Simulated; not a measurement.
# Cs2Bi2O4, a composed functional: a self-consistent calculation at fixed positions

Program: an electronic-structure code (development build), plane waves with its own PAW datasets. The cell is a known structure type with other elements put in, at an estimated volume. It was generated, and needn't be a real material.

## Input

Lengths are in Å, energies in eV and positions fractional. Keys for the starting density, mixing and convergence are left out.

```yaml
crystal:
  lattice:
    - [4.129306, 4.980466, 0.0]
    - [4.129306, -4.980466, 0.0]
    - [3.003579, 0.0, -4.825452]
  atoms:
    - { symbol: Cs, position: [0.64782, 0.35218, 0.75] }
    - { symbol: Cs, position: [0.35218, 0.64782, 0.25] }
    - { symbol: Bi, position: [0.08025, 0.91975, 0.75] }
    - { symbol: Bi, position: [0.91975, 0.08025, 0.25] }
    - { symbol: O, position: [0.7868, 0.8742, 0.7015] }
    - { symbol: O, position: [0.1258, 0.2132, 0.7985] }
    - { symbol: O, position: [0.2132, 0.1258, 0.2985] }
    - { symbol: O, position: [0.8742, 0.7868, 0.2015] }
kpoints:
  mp_grid: { grid: [2, 2, 3], shift: [0, 0, 0] }
magnetization:
  spin_polarized: false
scf:
  occupations: { method: fermi_dirac }
hamiltonian:
  pseudopotentials: { kind: paw }
  xc: { preset: r2scan0, exx: 0.061 }
basis:
  ecutwfc: 500
```

## Result

The hybrid ran on the mesh above. Its free energy and density were then corrected to a 3×3×4 mesh, by adding the change that an r2SCAN run showed between the two meshes.

- Free energy: -38467.3781 eV per cell, -4808.4223 eV per atom (its zero depends on the PAW datasets)
- Valence electrons: 72
- k-points at the start of the run: 6
- Spin: not polarised

Electrons near each atom are the smooth valence density's integral over a sphere (radii in Å: Cs 1.40, Bi 1.40, O 0.95). The spheres may overlap, only waves up to 11 Å⁻¹ are summed, and the values aren't ionic charges.

| Atom | Electrons |
|---|---|
| Cs 1 | 6.69 |
| Cs 2 | 6.69 |
| Bi 3 | 13.18 |
| Bi 4 | 13.18 |
| O 5 | 5.75 |
| O 6 | 5.75 |
| O 7 | 5.75 |
| O 8 | 5.75 |

Long-wave Fourier components of the smooth valence density, as its integral over the cell times exp(-iG·r), in electrons:

| h k l | d, Å | Re | Im |
|---|---|---|---|
| 0 1 0 | 5.733 | 24.2 | 0.00 |
| 1 0 0 | 5.733 | 24.2 | 0.00 |
| 1 -1 0 | 4.981 | 27.8 | 0.00 |
| 0 1 1 | 4.872 | -0.61 | 0.00 |
| 1 0 1 | 4.872 | 0.61 | 0.00 |
| 1 1 0 | 3.506 | 15.3 | 0.00 |
| 1 -1 1 | 3.466 | 12.7 | 0.00 |
| 1 -1 -1 | 3.466 | -12.7 | 0.00 |
| 0 2 1 | 3.129 | -27.8 | 0.00 |
| 2 0 1 | 3.129 | 27.8 | 0.00 |
| 0 1 -1 | 3.092 | -0.68 | 0.00 |
| 1 0 -1 | 3.092 | 0.68 | 0.00 |
| 1 -2 0 | 3.001 | 12.0 | 0.00 |
| 2 -1 0 | 3.001 | 12.0 | 0.00 |

This state isn't known to be the ground state.
